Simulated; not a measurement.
# Ni2Pb2H6, a composed functional: a self-consistent calculation at fixed positions

Program: an electronic-structure code (development build), plane waves with its own PAW datasets. The cell is a known structure type with other elements put in, at an estimated volume. It was generated, and needn't be a real material.

## Input

Lengths are in Å, energies in eV and positions fractional. Keys for the starting density, mixing and convergence are left out.

```yaml
crystal:
  lattice:
    - [2.774154, 4.804972, 0.0]
    - [-2.774154, 4.804972, 0.0]
    - [0.0, 0.0, 4.648799]
  atoms:
    - { symbol: Ni, position: [0.0, 0.0, 0.0] }
    - { symbol: Ni, position: [0.0, 0.0, 0.5] }
    - { symbol: Pb, position: [0.3333, 0.3334, 0.75] }
    - { symbol: Pb, position: [0.6666, 0.6667, 0.25] }
    - { symbol: H, position: [0.8569, 0.8569, 0.25] }
    - { symbol: H, position: [0.1431, 0.7138, 0.75] }
    - { symbol: H, position: [0.2862, 0.8569, 0.25] }
    - { symbol: H, position: [0.1431, 0.1431, 0.75] }
    - { symbol: H, position: [0.8569, 0.2862, 0.25] }
    - { symbol: H, position: [0.7138, 0.1431, 0.75] }
kpoints:
  mp_grid: { grid: [4, 4, 4], shift: [0.0, 0.0, 0.0] }
magnetization:
  spin_polarized: false
scf:
  occupations: { method: gaussian, width: 0.0542 }
  lower_state_search: "off"
hamiltonian:
  pseudopotentials: { kind: paw }
  xc: { exchange: { rpbe: 0.72, b88: 0.28 }, correlation: lyp }
basis:
  ecutwfc: 420
```

## Result

- Free energy: -35610.8369 eV per cell, -3561.0837 eV per atom (its zero depends on the PAW datasets)
- Energy extrapolated to zero smearing: -35610.8322 eV per cell
- Valence electrons: 70
- k-points at the start of the run: 21
- Spin: not polarised

Electrons near each atom are the smooth valence density's integral over a sphere (radii in Å: Ni 1.38, Pb 1.40, H 0.66). The spheres may overlap, only waves up to 11 Å⁻¹ are summed, and the values aren't ionic charges.

| Atom | Electrons |
|---|---|
| Ni 1 | 17.88 |
| Ni 2 | 17.88 |
| Pb 3 | 12.14 |
| Pb 4 | 12.14 |
| H 5 | 0.71 |
| H 6 | 0.71 |
| H 7 | 0.71 |
| H 8 | 0.71 |
| H 9 | 0.71 |
| H 10 | 0.71 |

Long-wave Fourier components of the smooth valence density, as its integral over the cell times exp(-iG·r), in electrons:

| h k l | d, Å | Re | Im |
|---|---|---|---|
| 0 1 0 | 4.805 | 23.2 | 0.00 |
| 1 0 0 | 4.805 | 23.2 | 0.00 |
| 1 1 0 | 4.805 | 23.2 | 0.00 |
| 0 1 1 | 3.341 | 15.2 | 0.00 |
| 0 1 -1 | 3.341 | -15.2 | 0.00 |
| 1 0 1 | 3.341 | 15.2 | 0.00 |
| 1 0 -1 | 3.341 | -15.2 | 0.00 |
| 1 1 1 | 3.341 | -15.2 | 0.00 |
| 1 1 -1 | 3.341 | 15.2 | 0.00 |
| 1 -1 0 | 2.774 | 38.8 | 0.01 |
| 1 2 0 | 2.774 | 38.8 | 0.00 |
| 2 1 0 | 2.774 | 38.8 | 0.00 |
| 0 2 0 | 2.402 | 16.7 | 0.00 |
| 2 0 0 | 2.402 | 16.7 | 0.00 |

This state isn't known to be the ground state.
